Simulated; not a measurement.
# O2S6Na6P2, r2SCAN: a self-consistent calculation at fixed positions

Program: an electronic-structure code (development build), plane waves with its own PAW datasets. The cell is strained, with displaced atoms. It was generated, and needn't be a real material.

## Input

Lengths are in Å, energies in eV and positions fractional. Keys for the starting density, mixing and convergence are left out.

```yaml
crystal:
  lattice:
    - [4.655747, 5.588329, 0.009592]
    - [4.718621, -5.640118, 0.040654]
    - [-0.031342, 0.015959, -5.745288]
  atoms:
    - { symbol: O, position: [0.802026, 0.178842, 0.37871] }
    - { symbol: O, position: [0.180184, 0.806733, 0.897093] }
    - { symbol: S, position: [0.623702, 0.376015, 0.736992] }
    - { symbol: S, position: [0.384171, 0.6175, 0.230731] }
    - { symbol: Na, position: [0.33106, 0.084328, 0.758635] }
    - { symbol: Na, position: [0.681887, 0.907745, 0.250022] }
    - { symbol: Na, position: [0.9208, 0.68908, 0.746571] }
    - { symbol: Na, position: [0.068867, 0.312097, 0.249163] }
    - { symbol: S, position: [0.685682, 0.956473, 0.772267] }
    - { symbol: S, position: [0.309321, 0.062288, 0.272099] }
    - { symbol: S, position: [0.039428, 0.301677, 0.769839] }
    - { symbol: S, position: [0.960842, 0.690717, 0.273422] }
    - { symbol: P, position: [0.793547, 0.205784, 0.638141] }
    - { symbol: P, position: [0.203068, 0.800856, 0.1453] }
    - { symbol: Na, position: [0.374306, 0.635211, 0.719994] }
    - { symbol: Na, position: [0.632706, 0.377462, 0.220106] }
kpoints:
  mp_grid: { grid: [3, 3, 3], shift: [0.0, 0.5, 0.5] }
magnetization:
  spin_polarized: false
scf:
  occupations: { method: fermi_dirac }
  lower_state_search: "off"
hamiltonian:
  pseudopotentials: { kind: paw }
  xc: r2scan
basis:
  ecutwfc: 500
```

## Result

- Free energy: -17038.5236 eV per cell, -1064.9077 eV per atom (its zero depends on the PAW datasets)
- Energy extrapolated to zero smearing: -17038.5236 eV per cell
- Valence electrons: 112
- k-points at the start of the run: 14
- Spin: not polarised

Electrons near each atom are the smooth valence density's integral over a sphere (radii in Å: O 0.95, S 1.32, Na 1.40, P 1.39). The spheres may overlap, only waves up to 11 Å⁻¹ are summed, and the values aren't ionic charges.

| Atom | Electrons |
|---|---|
| O 1 | 5.97 |
| O 2 | 6.05 |
| S 3 | 5.61 |
| S 4 | 5.49 |
| Na 5 | 8.35 |
| Na 6 | 8.40 |
| Na 7 | 8.41 |
| Na 8 | 8.40 |
| S 9 | 5.56 |
| S 10 | 5.50 |
| S 11 | 5.62 |
| S 12 | 5.63 |
| P 13 | 7.14 |
| P 14 | 7.27 |
| Na 15 | 8.29 |
| Na 16 | 8.31 |

Long-wave Fourier components of the smooth valence density, as the integral over the cell of the density times exp(-iG·r), in electrons:

| h k l | d, Å | Re | Im |
|---|---|---|---|
| 0 1 0 | 7.235 | 2.13 | 0.14 |
| 1 0 0 | 7.157 | 1.09 | 1.45 |
| 0 0 1 | 5.745 | 0.67 | -0.59 |
| 1 -1 0 | 5.614 | -13.0 | -0.32 |
| 1 1 0 | 4.687 | 5.52 | 0.08 |
| 0 1 -1 | 4.525 | 7.92 | 7.95 |
| 1 0 -1 | 4.490 | -7.94 | -8.36 |
| 0 1 1 | 4.473 | -7.74 | 8.96 |
| 1 0 1 | 4.470 | 8.13 | -10.1 |
| 1 -1 1 | 4.026 | 9.89 | -8.53 |
| 1 -1 -1 | 4.004 | -10.0 | -6.39 |
| 1 1 -1 | 3.651 | 1.67 | 0.00 |
| 0 2 0 | 3.618 | -14.6 | -0.95 |
| 1 1 1 | 3.613 | -1.07 | -1.02 |

This state isn't known to be the ground state.
